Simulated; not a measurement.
# Li4K3Se4, PBE: a self-consistent calculation at fixed positions

Program: an electronic-structure code (development build), plane waves with its own PAW datasets. The cell is a crystal's, with a point defect. It was generated, and needn't be a real material.

## Input

Lengths are in Å, energies in eV and positions fractional. Keys for the starting density, mixing and convergence are left out.

```yaml
crystal:
  lattice:
    - [4.614166, -0.061996, -7.304433]
    - [-0.053172, 4.501451, 0.005504]
    - [4.445855, -0.044349, 7.199439]
  atoms:
    - { symbol: Li, position: [0.371516, 0.252046, 0.375757] }
    - { symbol: Li, position: [0.876362, 0.254655, 0.887907] }
    - { symbol: Li, position: [0.122275, 0.756428, 0.13298] }
    - { symbol: Li, position: [0.621397, 0.744211, 0.619471] }
    - { symbol: K, position: [0.810537, 0.257116, 0.452217] }
    - { symbol: K, position: [0.195184, 0.748256, 0.556759] }
    - { symbol: K, position: [0.691795, 0.757009, 0.051433] }
    - { symbol: Se, position: [0.024103, 0.255619, 0.222937] }
    - { symbol: Se, position: [0.525745, 0.245385, 0.7265] }
    - { symbol: Se, position: [0.471649, 0.750444, 0.273061] }
    - { symbol: Se, position: [0.973233, 0.75135, 0.77653] }
kpoints:
  mp_grid: { grid: [3, 4, 3], shift: [0.0, 0.5, 0.5] }
magnetization:
  spin_polarized: false
scf:
  occupations: { method: fermi_dirac }
  lower_state_search: "off"
hamiltonian:
  pseudopotentials: { kind: paw }
  xc: pbe
basis:
  ecutwfc: 420
```

## Result

- Free energy: -27320.3105 eV per cell, -2483.6646 eV per atom (its zero depends on the PAW datasets)
- Energy extrapolated to zero smearing: -27320.1893 eV per cell
- Valence electrons: 103
- k-points at the start of the run: 18
- Spin: not polarised

Electrons near each atom are the smooth valence density's integral over a sphere (radii in Å: Li 1.40, K 1.40, Se 1.40). The spheres may overlap, only waves up to 11 Å⁻¹ are summed, and the values aren't ionic charges.

| Atom | Electrons |
|---|---|
| Li 1 | 2.66 |
| Li 2 | 2.69 |
| Li 3 | 2.65 |
| Li 4 | 2.68 |
| K 5 | 7.85 |
| K 6 | 7.84 |
| K 7 | 7.84 |
| Se 8 | 15.06 |
| Se 9 | 14.98 |
| Se 10 | 14.96 |
| Se 11 | 14.96 |

Long-wave Fourier components of the smooth valence density, as its integral over the cell times exp(-iG·r), in electrons:

| h k l | d, Å | Re | Im |
|---|---|---|---|
| 1 0 0 | 7.763 | 2.88 | 7.25 |
| 0 0 1 | 7.603 | -6.82 | -2.38 |
| 1 0 -1 | 7.250 | 14.5 | 6.44 |
| 1 0 1 | 4.528 | -0.92 | 6.57 |
| 0 1 0 | 4.500 | -0.10 | 6.57 |
| 2 0 -1 | 4.306 | 3.32 | -5.43 |
| 1 0 -2 | 4.224 | 5.67 | 4.27 |
| 1 -1 0 | 3.930 | -6.80 | 2.56 |
| 0 1 -1 | 3.905 | 2.50 | 4.90 |
| 2 0 0 | 3.881 | 34.3 | -2.93 |
| 1 1 0 | 3.858 | 5.00 | -2.40 |
| 0 1 1 | 3.841 | -1.38 | 6.26 |
| 1 -1 -1 | 3.827 | -33.7 | 3.77 |
| 1 1 -1 | 3.820 | 33.7 | -3.44 |

This state isn't known to be the ground state.
